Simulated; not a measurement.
# O2H2Na2, PBEsol: a self-consistent calculation at fixed positions

Program: an electronic-structure code (development build), plane waves with its own PAW datasets. The cell is strained, with displaced atoms. It was generated, and needn't be a real material.

## Input

Lengths are in Å, energies in eV and positions fractional. Keys for the starting density, mixing and convergence are left out.

```yaml
crystal:
  lattice:
    - [3.28851, 0.028052, -0.00731]
    - [0.028891, 3.428615, -0.047893]
    - [1.241457, -0.068781, 5.708627]
  atoms:
    - { symbol: O, position: [0.154466, 0.240106, 0.232884] }
    - { symbol: O, position: [0.832462, 0.744485, 0.763172] }
    - { symbol: H, position: [0.077173, 0.227755, 0.390374] }
    - { symbol: H, position: [0.916271, 0.764803, 0.621606] }
    - { symbol: Na, position: [0.306546, 0.236089, 0.812677] }
    - { symbol: Na, position: [0.680419, 0.737448, 0.186688] }
kpoints:
  mp_grid: { grid: [6, 5, 3], shift: [0.0, 0.0, 0.5] }
magnetization:
  spin_polarized: false
scf:
  occupations: { method: fermi_dirac, width: 0.0276 }
  lower_state_search: "off"
hamiltonian:
  pseudopotentials: { kind: paw }
  xc: pbesol
basis:
  ecutwfc: 420
```

## Result

- Free energy: -4106.6348 eV per cell, -684.4391 eV per atom (its zero depends on the PAW datasets)
- Energy extrapolated to zero smearing: -4106.6348 eV per cell
- Valence electrons: 32
- k-points at the start of the run: 46
- Spin: not polarised

Electrons near each atom are the smooth valence density's integral over a sphere (radii in Å: O 0.95, H 0.66, Na 1.40). The spheres may overlap, only waves up to 11 Å⁻¹ are summed, and the values aren't ionic charges.

| Atom | Electrons |
|---|---|
| O 1 | 5.87 |
| O 2 | 5.97 |
| H 3 | 1.25 |
| H 4 | 1.55 |
| Na 5 | 8.42 |
| Na 6 | 8.42 |

Long-wave Fourier components of the smooth valence density, as its integral over the cell times exp(-iG·r), in electrons:

| h k l | d, Å | Re | Im |
|---|---|---|---|
| 0 0 1 | 5.710 | 6.18 | 0.07 |
| 0 1 0 | 3.427 | 0.32 | 0.04 |
| 1 0 0 | 3.214 | 0.78 | 0.04 |
| 1 0 1 | 3.093 | 1.01 | 0.04 |
| 0 1 -1 | 2.975 | -2.43 | -0.62 |
| 0 1 1 | 2.903 | 2.45 | 0.51 |
| 0 0 2 | 2.855 | -18.1 | -0.26 |
| 1 0 -1 | 2.578 | -5.43 | -0.31 |
| 1 0 2 | 2.400 | 6.48 | 0.12 |
| 1 1 0 | 2.371 | -17.5 | -1.91 |
| 1 -1 0 | 2.319 | 17.5 | -0.53 |
| 1 1 1 | 2.304 | -13.0 | -1.53 |
| 1 -1 1 | 2.289 | 12.7 | -0.29 |
| 0 1 -2 | 2.224 | -7.77 | -0.72 |

This state isn't known to be the ground state.
